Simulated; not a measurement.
# Ca2Tm2Ge2H2, a composed functional +U: a self-consistent calculation at fixed positions

Program: an electronic-structure code (development build), plane waves with its own PAW datasets. The cell is a known structure type with other elements put in, at an estimated volume. It was generated, and needn't be a real material.

## Input

Lengths are in Å, energies in eV and positions fractional. Keys for the starting density, mixing and convergence are left out.

```yaml
crystal:
  lattice:
    - [4.280801, 0.0, 0.0]
    - [0.0, 4.280801, 0.0]
    - [0.0, 0.0, 8.302249]
  atoms:
    - { symbol: Ca, position: [0.25, 0.25, 0.1507] }
    - { symbol: Ca, position: [0.75, 0.75, 0.8493] }
    - { symbol: Tm, position: [0.75, 0.25, 0.5] }
    - { symbol: Tm, position: [0.25, 0.75, 0.5] }
    - { symbol: Ge, position: [0.25, 0.25, 0.6605] }
    - { symbol: Ge, position: [0.75, 0.75, 0.3395] }
    - { symbol: H, position: [0.75, 0.25, 0.0] }
    - { symbol: H, position: [0.25, 0.75, 0.0] }
kpoints:
  mp_grid: { grid: [4, 4, 2], shift: [0.5, 0.5, 0.0] }
magnetization:
  spin_polarized: false
scf:
  occupations: { method: cold, width: 0.1513 }
hamiltonian:
  pseudopotentials: { kind: paw }
  xc: { exchange: slater, correlation: lyp }
  hubbard:
    projectors: all-electron-ortho-atomic
    sites: [{ species: Tm, l: f, u_eff: 7.38 }]
basis:
  ecutwfc: 420
```

## Result

- Free energy: -37073.9282 eV per cell, -4634.2410 eV per atom (its zero depends on the PAW datasets)
- Energy extrapolated to zero smearing: -37073.9258 eV per cell
- Valence electrons: 96
- k-points at the start of the run: 6
- Spin: not polarised

Electrons near each atom are the smooth valence density's integral over a sphere (radii in Å: Ca 1.40, Tm 1.40, Ge 1.40, H 0.66). The spheres may overlap, only waves up to 11 Å⁻¹ are summed, and the values aren't ionic charges.

| Atom | Electrons |
|---|---|
| Ca 1 | 8.37 |
| Ca 2 | 8.37 |
| Tm 3 | 21.49 |
| Tm 4 | 21.49 |
| Ge 5 | 13.46 |
| Ge 6 | 13.46 |
| H 7 | 0.59 |
| H 8 | 0.59 |

Eigenvalues of the Hubbard occupation matrices (for one spin):

- Tm 3 4f: 0.28 1.00 1.00 1.00 1.00 1.00 1.00
- Tm 4 4f: 0.28 1.00 1.00 1.00 1.00 1.00 1.00

Long-wave Fourier components of the smooth valence density, as its integral over the cell times exp(-iG·r), in electrons:

| h k l | d, Å | Re | Im |
|---|---|---|---|
| 0 0 1 | 8.302 | -44.8 | 0.00 |
| 0 0 2 | 4.151 | 24.3 | 0.00 |
| 0 1 1 | 3.805 | 7.81 | 0.00 |
| 0 1 -1 | 3.805 | -7.81 | 0.00 |
| 1 0 1 | 3.805 | 7.81 | 0.00 |
| 1 0 -1 | 3.805 | -7.81 | 0.00 |
| 1 1 0 | 3.027 | 2.40 | 0.00 |
| 1 -1 0 | 3.027 | -2.40 | 0.00 |
| 0 1 2 | 2.980 | -28.1 | 0.00 |
| 0 1 -2 | 2.980 | 28.1 | 0.00 |
| 1 0 2 | 2.980 | -28.1 | 0.00 |
| 1 0 -2 | 2.980 | 28.1 | 0.00 |
| 1 1 1 | 2.844 | -25.1 | 0.00 |
| 1 1 -1 | 2.844 | -25.1 | 0.00 |

This state isn't known to be the ground state.
